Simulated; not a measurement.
# K2Zr2Cu2S6, PBE: a self-consistent calculation at fixed positions

Program: an electronic-structure code (development build), plane waves with its own PAW datasets. The cell is a known structure type with other elements put in, then strained and with its atoms displaced. It was generated, and needn't be a real material.

## Input

Lengths are in Å, energies in eV and positions fractional. Keys for the starting density, mixing and convergence are left out.

```yaml
crystal:
  lattice:
    - [3.627119, -0.017921, 0.003387]
    - [1.849926, -7.514313, -0.194523]
    - [-0.008864, -0.253058, -9.383229]
  atoms:
    - { symbol: K, position: [0.731973, 0.507863, 0.750192] }
    - { symbol: K, position: [0.242835, 0.486714, 0.259565] }
    - { symbol: Zr, position: [0.999033, 0.00453, 0.99563] }
    - { symbol: Zr, position: [0.993368, 0.001995, 0.491135] }
    - { symbol: Cu, position: [0.480823, 0.068169, 0.757719] }
    - { symbol: Cu, position: [0.562995, 0.920059, 0.245197] }
    - { symbol: S, position: [0.401057, 0.212506, 0.959134] }
    - { symbol: S, position: [0.619317, 0.770314, 0.460933] }
    - { symbol: S, position: [0.602022, 0.781027, 0.045228] }
    - { symbol: S, position: [0.371522, 0.225847, 0.558513] }
    - { symbol: S, position: [0.093951, 0.880373, 0.757518] }
    - { symbol: S, position: [0.995686, 0.113255, 0.256726] }
kpoints:
  mp_grid: { grid: [5, 3, 2], shift: [0.5, 0.5, 0.5] }
magnetization:
  spin_polarized: false
scf:
  occupations: { method: fermi_dirac }
  lower_state_search: "off"
hamiltonian:
  pseudopotentials: { kind: paw }
  xc: pbe
basis:
  ecutwfc: 420
```

## Result

- Free energy: -30120.0357 eV per cell, -2510.0030 eV per atom (its zero depends on the PAW datasets)
- Energy extrapolated to zero smearing: -30120.0347 eV per cell
- Valence electrons: 116
- k-points at the start of the run: 15
- Spin: not polarised

Electrons near each atom are the smooth valence density's integral over a sphere (radii in Å: K 1.40, Zr 1.40, Cu 1.40, S 1.32). The spheres may overlap, only waves up to 11 Å⁻¹ are summed, and the values aren't ionic charges.

| Atom | Electrons |
|---|---|
| K 1 | 7.82 |
| K 2 | 7.82 |
| Zr 3 | 10.32 |
| Zr 4 | 10.21 |
| Cu 5 | 19.15 |
| Cu 6 | 19.04 |
| S 7 | 5.61 |
| S 8 | 5.48 |
| S 9 | 5.54 |
| S 10 | 5.53 |
| S 11 | 5.56 |
| S 12 | 5.63 |

Long-wave Fourier components of the smooth valence density, as its integral over the cell times exp(-iG·r), in electrons:

| h k l | d, Å | Re | Im |
|---|---|---|---|
| 0 0 1 | 9.373 | 1.12 | 0.21 |
| 0 1 0 | 7.497 | 49.0 | 0.75 |
| 0 1 1 | 6.013 | 16.2 | 0.21 |
| 0 1 -1 | 5.709 | -11.2 | -0.35 |
| 0 0 2 | 4.687 | -23.9 | 2.58 |
| 0 1 2 | 4.072 | -3.70 | 0.70 |
| 0 1 -2 | 3.882 | -5.48 | -2.36 |
| 0 2 0 | 3.748 | 32.4 | 0.78 |
| 0 2 1 | 3.546 | 21.6 | 0.90 |
| 1 1 0 | 3.533 | -21.2 | 1.22 |
| 1 0 0 | 3.517 | -20.3 | 2.56 |
| 0 2 -1 | 3.418 | -20.1 | -1.48 |
| 1 1 1 | 3.317 | -0.82 | 1.73 |
| 1 0 -1 | 3.309 | -2.66 | 2.97 |

This state isn't known to be the ground state.
